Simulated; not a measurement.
# O9P3AgNi, r2SCAN: a self-consistent calculation at fixed positions

Program: an electronic-structure code (development build), plane waves with its own PAW datasets. The cell is a slab in vacuum. It was generated, and needn't be a real material.

## Input

Lengths are in Å, energies in eV and positions fractional. Keys for the starting density, mixing and convergence are left out.

```yaml
crystal:
  lattice:
    - [6.365161, 0.0, 0.0]
    - [-1.670389, -5.680051, 0.0]
    - [0.0, 0.0, 17.511075]
  atoms:
    - { symbol: O, position: [0.62884, 0.365093, 0.200353] }
    - { symbol: O, position: [0.406561, 0.677489, 0.17192] }
    - { symbol: O, position: [0.79103, 0.740154, 0.100729] }
    - { symbol: P, position: [0.800767, 0.244686, 0.173003] }
    - { symbol: P, position: [0.156529, 0.547354, 0.211746] }
    - { symbol: P, position: [0.821963, 0.966645, 0.052155] }
    - { symbol: O, position: [0.702707, 0.131317, 0.088037] }
    - { symbol: O, position: [0.056494, 0.3578, 0.170311] }
    - { symbol: O, position: [0.203812, 0.436528, 0.283942] }
    - { symbol: Ag, position: [0.408944, 0.399013, 0.0452] }
    - { symbol: O, position: [0.768569, 0.001872, 0.225859] }
    - { symbol: O, position: [0.024257, 0.71159, 0.239546] }
    - { symbol: O, position: [0.065779, 0.088081, 0.015854] }
    - { symbol: Ni, position: [0.722537, 0.679216, 0.199962] }
kpoints:
  mp_grid: { grid: [3, 3, 1], shift: [0.5, 0.5, 0.0] }
magnetization:
  spin_polarized: false
scf:
  occupations: { method: fermi_dirac, width: 0.0111 }
  lower_state_search: "off"
hamiltonian:
  pseudopotentials: { kind: paw }
  xc: r2scan
basis:
  ecutwfc: 500
```

## Result

- Free energy: -20835.1622 eV per cell, -1488.2259 eV per atom (its zero depends on the PAW datasets)
- Energy extrapolated to zero smearing: -20835.1622 eV per cell
- Valence electrons: 106
- k-points at the start of the run: 5
- Spin: not polarised

Electrons near each atom are the smooth valence density's integral over a sphere (radii in Å: O 0.95, P 1.39, Ag 1.40, Ni 1.38). The spheres may overlap, only waves up to 11 Å⁻¹ are summed, and the values aren't ionic charges.

| Atom | Electrons |
|---|---|
| O 1 | 5.89 |
| O 2 | 5.69 |
| O 3 | 5.88 |
| P 4 | 8.26 |
| P 5 | 10.53 |
| P 6 | 7.73 |
| O 7 | 6.02 |
| O 8 | 6.32 |
| O 9 | 5.85 |
| Ag 10 | 17.68 |
| O 11 | 5.73 |
| O 12 | 5.82 |
| O 13 | 5.67 |
| Ni 14 | 18.44 |

Long-wave Fourier components of the smooth valence density, as its integral over the cell times exp(-iG·r), in electrons:

| h k l | d, Å | Re | Im |
|---|---|---|---|
| 0 0 1 | 17.511 | 54.5 | -73.7 |
| 0 0 2 | 8.755 | -19.4 | -52.6 |
| 1 0 0 | 6.107 | -2.77 | 17.2 |
| 0 0 3 | 5.837 | -18.4 | 3.92 |
| 1 0 1 | 5.766 | 10.3 | 5.87 |
| 1 0 -1 | 5.766 | -25.9 | 9.13 |
| 0 1 0 | 5.680 | -22.3 | 1.52 |
| 0 1 1 | 5.403 | 3.38 | 12.1 |
| 0 1 -1 | 5.403 | -16.9 | -26.8 |
| 1 0 2 | 5.009 | 8.57 | -7.96 |
| 1 0 -2 | 5.009 | -28.5 | -22.5 |
| 1 -1 0 | 4.906 | 29.9 | 12.6 |
| 0 1 2 | 4.765 | 14.9 | -11.4 |
| 0 1 -2 | 4.765 | 9.63 | -31.0 |

This state isn't known to be the ground state.
